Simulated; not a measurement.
# Na4Ag2As2, PBE: a self-consistent calculation at fixed positions

Program: an electronic-structure code (development build), plane waves with its own PAW datasets. The cell is strained, with displaced atoms. It was generated, and needn't be a real material.

## Input

Lengths are in Å, energies in eV and positions fractional. Keys for the starting density, mixing and convergence are left out.

```yaml
crystal:
  lattice:
    - [4.426501, 3.688281, -0.004117]
    - [4.418328, -3.678519, 0.008182]
    - [-0.002585, 0.009341, -5.634753]
  atoms:
    - { symbol: Na, position: [0.633092, 0.932892, 0.696611] }
    - { symbol: Na, position: [0.319835, 0.026496, 0.204253] }
    - { symbol: Na, position: [0.996474, 0.646639, 0.261169] }
    - { symbol: Na, position: [0.031719, 0.314398, 0.820412] }
    - { symbol: Ag, position: [0.500173, 0.507555, 0.986308] }
    - { symbol: Ag, position: [0.458831, 0.509948, 0.499649] }
    - { symbol: As, position: [0.182328, 0.802496, 0.733739] }
    - { symbol: As, position: [0.811513, 0.195189, 0.193519] }
kpoints:
  mp_grid: { grid: [3, 3, 3], shift: [0.0, 0.0, 0.0] }
magnetization:
  spin_polarized: false
scf:
  occupations: { method: fermi_dirac }
  lower_state_search: "off"
hamiltonian:
  pseudopotentials: { kind: paw }
  xc: pbe
basis:
  ecutwfc: 420
```

## Result

- Free energy: -30841.2535 eV per cell, -3855.1567 eV per atom (its zero depends on the PAW datasets)
- Energy extrapolated to zero smearing: -30841.2510 eV per cell
- Valence electrons: 104
- k-points at the start of the run: 14
- Spin: not polarised

Electrons near each atom are the smooth valence density's integral over a sphere (radii in Å: Na 1.40, Ag 1.40, As 1.40). The spheres may overlap, only waves up to 11 Å⁻¹ are summed, and the values aren't ionic charges.

| Atom | Electrons |
|---|---|
| Na 1 | 8.28 |
| Na 2 | 8.29 |
| Na 3 | 8.29 |
| Na 4 | 8.37 |
| Ag 5 | 18.10 |
| Ag 6 | 18.09 |
| As 7 | 14.06 |
| As 8 | 13.98 |

Long-wave Fourier components of the smooth valence density, as the integral over the cell of the density times exp(-iG·r), in electrons:

| h k l | d, Å | Re | Im |
|---|---|---|---|
| 1 0 0 | 5.667 | -15.3 | -6.75 |
| 0 1 0 | 5.654 | -17.4 | 2.86 |
| 0 0 1 | 5.635 | 5.73 | 1.28 |
| 1 1 0 | 4.422 | 35.3 | -0.56 |
| 1 0 1 | 4.000 | 14.9 | 1.41 |
| 0 1 -1 | 3.998 | 13.7 | -9.93 |
| 1 0 -1 | 3.992 | -7.10 | 7.53 |
| 0 1 1 | 3.985 | -13.8 | -9.85 |
| 1 -1 0 | 3.683 | 1.19 | 6.16 |
| 1 1 -1 | 3.480 | 1.39 | -9.34 |
| 1 1 1 | 3.477 | 3.56 | -8.80 |
| 1 -1 1 | 3.088 | -11.6 | 2.17 |
| 1 -1 -1 | 3.078 | 8.72 | -4.40 |
| 2 0 0 | 2.833 | 17.0 | 1.78 |

This state isn't known to be the ground state.
